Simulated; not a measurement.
# O2Sm2S, PBE0: a self-consistent calculation at fixed positions

Program: an electronic-structure code (development build), plane waves with its own PAW datasets. The cell matches entry 1525825 of the Crystallography Open Database, at 1.018 times its volume per atom.

## Input

Lengths are in Å, energies in eV and positions fractional. Keys for the starting density, mixing and convergence are left out.

```yaml
crystal:
  lattice:
    - [1.955162, 3.386439, 0.0]
    - [-1.955162, 3.386439, 0.0]
    - [0.0, 0.0, 6.749257]
  atoms:
    - { symbol: O, position: [0.6667, 0.6666, 0.627] }
    - { symbol: O, position: [0.3333, 0.3334, 0.373] }
    - { symbol: Sm, position: [0.6667, 0.6666, 0.2803], spin: 5.0 }
    - { symbol: Sm, position: [0.3333, 0.3334, 0.7197], spin: -5.0 }
    - { symbol: S, position: [0.0, 0.0, 0.0] }
kpoints:
  mp_grid: { grid: [5, 5, 3], shift: [0, 0, 0] }
magnetization:
  spin_polarized: true
scf:
  occupations: { method: cold, width: 0.0485 }
hamiltonian:
  pseudopotentials: { kind: paw }
  xc: pbe0
basis:
  ecutwfc: 420
```

## Result

- Free energy: -18537.8308 eV per cell, -3707.5662 eV per atom (its zero depends on the PAW datasets)
- Energy extrapolated to zero smearing: -18537.8308 eV per cell
- Valence electrons: 50
- k-points at the start of the run: 24
- Spin: collinear
- Total spin moment of the cell: about 0.0 μB

Electrons near each atom are the smooth valence density's integral over a sphere (radii in Å: O 0.95, Sm 1.40, S 1.32). The spheres may overlap, only waves up to 11 Å⁻¹ are summed, and the values aren't ionic charges. The spin moments are the program's own, from other spheres that don't overlap.

| Atom | Electrons | Spin moment, μB |
|---|---|---|
| O 1 | 5.74 | 0.02 |
| O 2 | 5.74 | -0.02 |
| Sm 3 | 13.59 | 4.90 |
| Sm 4 | 13.59 | -4.90 |
| S 5 | 5.45 | 0.00 |

Long-wave Fourier components of the smooth valence density, as its integral over the cell times exp(-iG·r), in electrons:

| h k l | d, Å | Re | Im |
|---|---|---|---|
| 0 0 1 | 6.749 | -7.99 | 0.00 |
| 0 1 0 | 3.386 | -11.3 | 0.00 |
| 1 0 0 | 3.386 | -11.3 | 0.00 |
| 1 1 0 | 3.386 | -11.3 | 0.00 |
| 0 0 2 | 3.375 | -14.7 | 0.00 |
| 0 1 1 | 3.027 | 16.6 | 0.00 |
| 0 1 -1 | 3.027 | -1.30 | 0.00 |
| 1 0 1 | 3.027 | 16.7 | 0.00 |
| 1 0 -1 | 3.027 | -1.31 | 0.00 |
| 1 1 1 | 3.027 | -1.31 | 0.00 |
| 1 1 -1 | 3.027 | 16.7 | 0.00 |
| 0 1 2 | 2.390 | 10.1 | 0.00 |
| 0 1 -2 | 2.390 | 5.58 | 0.00 |
| 1 0 2 | 2.390 | 10.1 | 0.00 |

This state isn't known to be the ground state. A hybrid can settle in a wrong state on a partly filled d or f shell, so these values are doubtful.
